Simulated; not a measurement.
# O6Sr2CuTe, a composed functional: a self-consistent calculation at fixed positions

Program: an electronic-structure code (development build), plane waves with its own PAW datasets. The cell is strained, with displaced atoms. It was generated, and needn't be a real material.

## Input

Lengths are in Å, energies in eV and positions fractional. Keys for the starting density, mixing and convergence are left out.

```yaml
crystal:
  lattice:
    - [0.068983, 5.241467, -0.060396]
    - [5.444073, 0.068983, 0.041121]
    - [2.724475, 2.702303, -4.167061]
  atoms:
    - { symbol: O, position: [0.178728, 0.319511, 0.027219] }
    - { symbol: O, position: [0.334866, 0.82047, 0.955828] }
    - { symbol: O, position: [0.775931, 0.711762, 0.971797] }
    - { symbol: O, position: [0.669151, 0.188168, 0.070159] }
    - { symbol: O, position: [0.281791, 0.249727, 0.455865] }
    - { symbol: O, position: [0.686097, 0.71312, 0.64588] }
    - { symbol: Sr, position: [0.735488, 0.23847, 0.509931] }
    - { symbol: Sr, position: [0.245039, 0.700771, 0.508924] }
    - { symbol: Cu, position: [0.990427, 0.998151, 0.992015] }
    - { symbol: Te, position: [0.523318, 0.496546, 0.018168] }
kpoints:
  mp_grid: { grid: [4, 4, 4], shift: [0.5, 0.0, 0.0] }
magnetization:
  spin_polarized: false
scf:
  occupations: { method: cold, width: 0.0129 }
  lower_state_search: "off"
hamiltonian:
  pseudopotentials: { kind: paw }
  xc: { exchange: b88, correlation: lyp }
basis:
  ecutwfc: 420
```

## Result

- Free energy: -24155.1882 eV per cell, -2415.5188 eV per atom (its zero depends on the PAW datasets)
- Energy extrapolated to zero smearing: -24155.1882 eV per cell
- Valence electrons: 91
- k-points at the start of the run: 32
- Spin: not polarised

Electrons near each atom are the smooth valence density's integral over a sphere (radii in Å: O 0.95, Sr 1.40, Cu 1.40, Te 1.40). The spheres may overlap, only waves up to 11 Å⁻¹ are summed, and the values aren't ionic charges.

| Atom | Electrons |
|---|---|
| O 1 | 5.73 |
| O 2 | 5.79 |
| O 3 | 6.11 |
| O 4 | 5.91 |
| O 5 | 5.86 |
| O 6 | 6.19 |
| Sr 7 | 8.16 |
| Sr 8 | 8.11 |
| Cu 9 | 18.79 |
| Te 10 | 17.75 |

Long-wave Fourier components of the smooth valence density, as its integral over the cell times exp(-iG·r), in electrons:

| h k l | d, Å | Re | Im |
|---|---|---|---|
| 0 1 0 | 4.586 | 2.63 | -0.30 |
| 0 1 1 | 4.521 | -3.33 | 3.76 |
| 1 0 1 | 4.479 | 1.93 | 5.80 |
| 1 0 0 | 4.387 | -0.88 | 2.82 |
| 0 0 1 | 4.156 | 26.8 | 2.22 |
| 1 1 1 | 3.825 | 23.1 | -5.50 |
| 1 -1 0 | 3.726 | 22.6 | 2.10 |
| 1 1 2 | 2.823 | 25.0 | 1.00 |
| 1 -1 1 | 2.813 | 22.1 | 2.44 |
| 1 1 0 | 2.806 | 19.4 | -0.26 |
| 1 -1 -1 | 2.738 | 22.8 | -2.31 |
| 0 2 1 | 2.721 | 24.9 | 4.33 |
| 2 0 1 | 2.620 | 23.4 | -2.89 |
| 0 1 -1 | 2.485 | 15.2 | 1.35 |

This state isn't known to be the ground state.
